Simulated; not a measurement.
# K2Zn2Sb2, PBEsol: a self-consistent calculation at fixed positions

Program: an electronic-structure code (development build), plane waves with its own PAW datasets. The cell is a known structure type with other elements put in, at an estimated volume, with no exact symmetry. It was generated, and needn't be a real material.

## Input

Lengths are in Å, energies in eV and positions fractional. Keys for the starting density, mixing and convergence are left out.

```yaml
crystal:
  lattice:
    - [4.49797179, 0.01411068, 0.03746345]
    - [-2.23676568, 3.72228879, -0.13421306]
    - [0.09063925, -0.32261699, 10.49879262]
  atoms:
    - { symbol: K, position: [0.964656, 0.024525, 0.008931] }
    - { symbol: K, position: [0.999807, 0.072811, 0.496954] }
    - { symbol: Zn, position: [0.31283, 0.628688, 0.760732] }
    - { symbol: Zn, position: [0.71988, 0.391324, 0.227823] }
    - { symbol: Sb, position: [0.269692, 0.694117, 0.24976] }
    - { symbol: Sb, position: [0.7182, 0.35829, 0.746615] }
kpoints:
  mp_grid: { grid: [5, 5, 2], shift: [0.5, 0.5, 0.0] }
magnetization:
  spin_polarized: false
scf:
  occupations: { method: fermi_dirac }
  lower_state_search: "off"
hamiltonian:
  pseudopotentials: { kind: paw }
  xc: pbesol
basis:
  ecutwfc: 420
```

## Result

- Free energy: -22410.5323 eV per cell, -3735.0887 eV per atom (its zero depends on the PAW datasets)
- Energy extrapolated to zero smearing: -22410.5293 eV per cell
- Valence electrons: 72
- k-points at the start of the run: 26
- Spin: not polarised

Electrons near each atom are the smooth valence density's integral over a sphere (radii in Å: K 1.40, Zn 1.40, Sb 1.40). The spheres may overlap, only waves up to 11 Å⁻¹ are summed, and the values aren't ionic charges.

| Atom | Electrons |
|---|---|
| K 1 | 7.86 |
| K 2 | 7.85 |
| Zn 3 | 11.43 |
| Zn 4 | 11.59 |
| Sb 5 | 13.45 |
| Sb 6 | 13.32 |

Long-wave Fourier components of the smooth valence density, as the integral over the cell of the density times exp(-iG·r), in electrons:

| h k l | d, Å | Re | Im |
|---|---|---|---|
| 0 0 1 | 10.483 | 2.10 | -0.54 |
| 0 0 2 | 5.241 | -31.1 | -2.57 |
| 1 0 0 | 3.862 | 3.21 | 1.77 |
| 1 -1 0 | 3.838 | -13.5 | 1.90 |
| 0 1 0 | 3.724 | -12.6 | -0.98 |
| 1 -1 1 | 3.659 | -4.17 | 2.00 |
| 1 0 -1 | 3.644 | 2.27 | 4.81 |
| 1 0 1 | 3.604 | -3.35 | -1.31 |
| 0 1 -1 | 3.579 | -5.85 | 4.08 |
| 1 -1 -1 | 3.551 | 3.18 | -3.58 |
| 0 0 3 | 3.494 | -5.00 | -1.85 |
| 0 1 1 | 3.443 | 4.04 | -1.04 |
| 1 -1 2 | 3.167 | 27.9 | 7.21 |
| 1 0 -2 | 3.135 | 14.2 | 1.33 |

This state isn't known to be the ground state.
